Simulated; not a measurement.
# PdZn2, PBEsol with spin-orbit coupling: a self-consistent calculation at fixed positions

Program: an electronic-structure code (development build), plane waves with its own PAW datasets. The cell is a known structure type with other elements put in, then strained and with its atoms displaced. It was generated, and needn't be a real material.

## Input

Lengths are in Å, energies in eV and positions fractional. Keys for the starting density, mixing and convergence are left out.

```yaml
crystal:
  lattice:
    - [0.018342, 2.784293, -0.023933]
    - [2.779373, 0.018342, 0.006594]
    - [1.386125, 1.447528, -5.380431]
  atoms:
    - { symbol: Pd, position: [0.011221, 0.998094, 0.996936] }
    - { symbol: Zn, position: [0.338417, 0.359069, 0.279296] }
    - { symbol: Zn, position: [0.617766, 0.65077, 0.732092] }
kpoints:
  mp_grid: { grid: [7, 7, 4], shift: [0.0, 0.0, 0.5] }
magnetization:
  noncollinear: true
  spin_orbit: true
scf:
  occupations: { method: gaussian, width: 0.0976 }
hamiltonian:
  pseudopotentials: { kind: paw_fr }
  xc: pbesol
basis:
  ecutwfc: 420
```

## Result

- Free energy: -13470.9101 eV per cell, -4490.3034 eV per atom (its zero depends on the PAW datasets)
- Energy extrapolated to zero smearing: -13470.9071 eV per cell
- Valence electrons: 42
- k-points at the start of the run: 98
- Spin: spinor wavefunctions, with every site's spin moment under 0.01 μB

Electrons near each atom are the smooth valence density's integral over a sphere (radii in Å: Pd 1.40, Zn 1.40). The spheres may overlap, only waves up to 11 Å⁻¹ are summed, and the values aren't ionic charges.

| Atom | Electrons |
|---|---|
| Pd 1 | 17.86 |
| Zn 2 | 11.53 |
| Zn 3 | 11.66 |

Long-wave Fourier components of the smooth valence density, as its integral over the cell times exp(-iG·r), in electrons:

| h k l | d, Å | Re | Im |
|---|---|---|---|
| 0 0 1 | 5.371 | 12.5 | 0.41 |
| 1 0 1 | 2.706 | 0.13 | -1.63 |
| 0 1 0 | 2.694 | 0.99 | 0.43 |
| 0 1 1 | 2.687 | -0.37 | 1.07 |
| 0 0 2 | 2.686 | -4.56 | 1.50 |
| 1 0 0 | 2.684 | 0.56 | -2.14 |
| 1 0 2 | 2.216 | 20.0 | 0.49 |
| 0 1 -1 | 2.201 | 20.4 | 0.00 |
| 0 1 2 | 2.190 | 19.4 | -0.71 |
| 1 0 -1 | 2.180 | 19.7 | 1.26 |
| 1 1 1 | 1.980 | 19.8 | 0.61 |
| 1 -1 0 | 1.954 | 19.4 | 1.50 |
| 1 1 2 | 1.863 | 5.71 | -0.17 |
| 1 1 0 | 1.853 | 3.89 | -0.66 |

This state isn't known to be the ground state.
